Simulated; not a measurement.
# Ba2S6Ti2, PBE: a self-consistent calculation at fixed positions

Program: an electronic-structure code (development build), plane waves with its own PAW datasets. The cell is strained, with displaced atoms. It was generated, and needn't be a real material.

## Input

Lengths are in Å, energies in eV and positions fractional. Keys for the starting density, mixing and convergence are left out.

```yaml
crystal:
  lattice:
    - [6.701799, 0.031132, -0.09986]
    - [-3.323938, 5.787789, -0.043088]
    - [-0.085379, -0.091832, 5.963108]
  atoms:
    - { symbol: Ba, position: [0.676367, 0.34887, 0.256058] }
    - { symbol: Ba, position: [0.326941, 0.692209, 0.700349] }
    - { symbol: S, position: [0.148927, 0.855224, 0.21869] }
    - { symbol: S, position: [0.338566, 0.132389, 0.733285] }
    - { symbol: S, position: [0.173563, 0.324557, 0.263069] }
    - { symbol: S, position: [0.831751, 0.157693, 0.789291] }
    - { symbol: S, position: [0.67132, 0.828417, 0.229994] }
    - { symbol: S, position: [0.863257, 0.662132, 0.780434] }
    - { symbol: Ti, position: [0.98335, 0.977858, 0.509216] }
    - { symbol: Ti, position: [0.004532, 0.993653, 0.006092] }
kpoints:
  mp_grid: { grid: [3, 3, 3], shift: [0.0, 0.5, 0.0] }
magnetization:
  spin_polarized: false
scf:
  occupations: { method: fermi_dirac }
  lower_state_search: "off"
hamiltonian:
  pseudopotentials: { kind: paw }
  xc: pbe
basis:
  ecutwfc: 420
```

## Result

- Free energy: -22325.9862 eV per cell, -2232.5986 eV per atom (its zero depends on the PAW datasets)
- Energy extrapolated to zero smearing: -22325.9561 eV per cell
- Valence electrons: 80
- k-points at the start of the run: 14
- Spin: not polarised

Electrons near each atom are the smooth valence density's integral over a sphere (radii in Å: Ba 1.40, S 1.32, Ti 1.40). The spheres may overlap, only waves up to 11 Å⁻¹ are summed, and the values aren't ionic charges.

| Atom | Electrons |
|---|---|
| Ba 1 | 7.31 |
| Ba 2 | 7.35 |
| S 3 | 5.61 |
| S 4 | 5.37 |
| S 5 | 5.35 |
| S 6 | 5.36 |
| S 7 | 5.39 |
| S 8 | 5.42 |
| Ti 9 | 11.00 |
| Ti 10 | 11.58 |

Long-wave Fourier components of the smooth valence density, as the integral over the cell of the density times exp(-iG·r), in electrons:

| h k l | d, Å | Re | Im |
|---|---|---|---|
| 0 0 1 | 5.959 | 0.33 | -0.22 |
| 1 0 0 | 5.824 | 19.7 | 0.64 |
| 0 1 0 | 5.801 | 20.1 | 2.90 |
| 1 -1 0 | 5.780 | 17.1 | -3.65 |
| 1 0 -1 | 4.253 | -0.95 | 1.84 |
| 0 1 -1 | 4.223 | 5.04 | -2.60 |
| 1 -1 -1 | 4.169 | 2.39 | 2.30 |
| 1 -1 1 | 4.130 | -0.88 | -5.11 |
| 0 1 1 | 4.093 | -1.77 | 1.02 |
| 1 0 1 | 4.082 | 5.29 | 2.24 |
| 1 1 0 | 3.362 | 17.3 | 0.87 |
| 2 -1 0 | 3.350 | 17.3 | -0.83 |
| 1 -2 0 | 3.337 | 17.0 | -1.55 |
| 1 1 -1 | 2.982 | 0.37 | -1.39 |

This state isn't known to be the ground state.
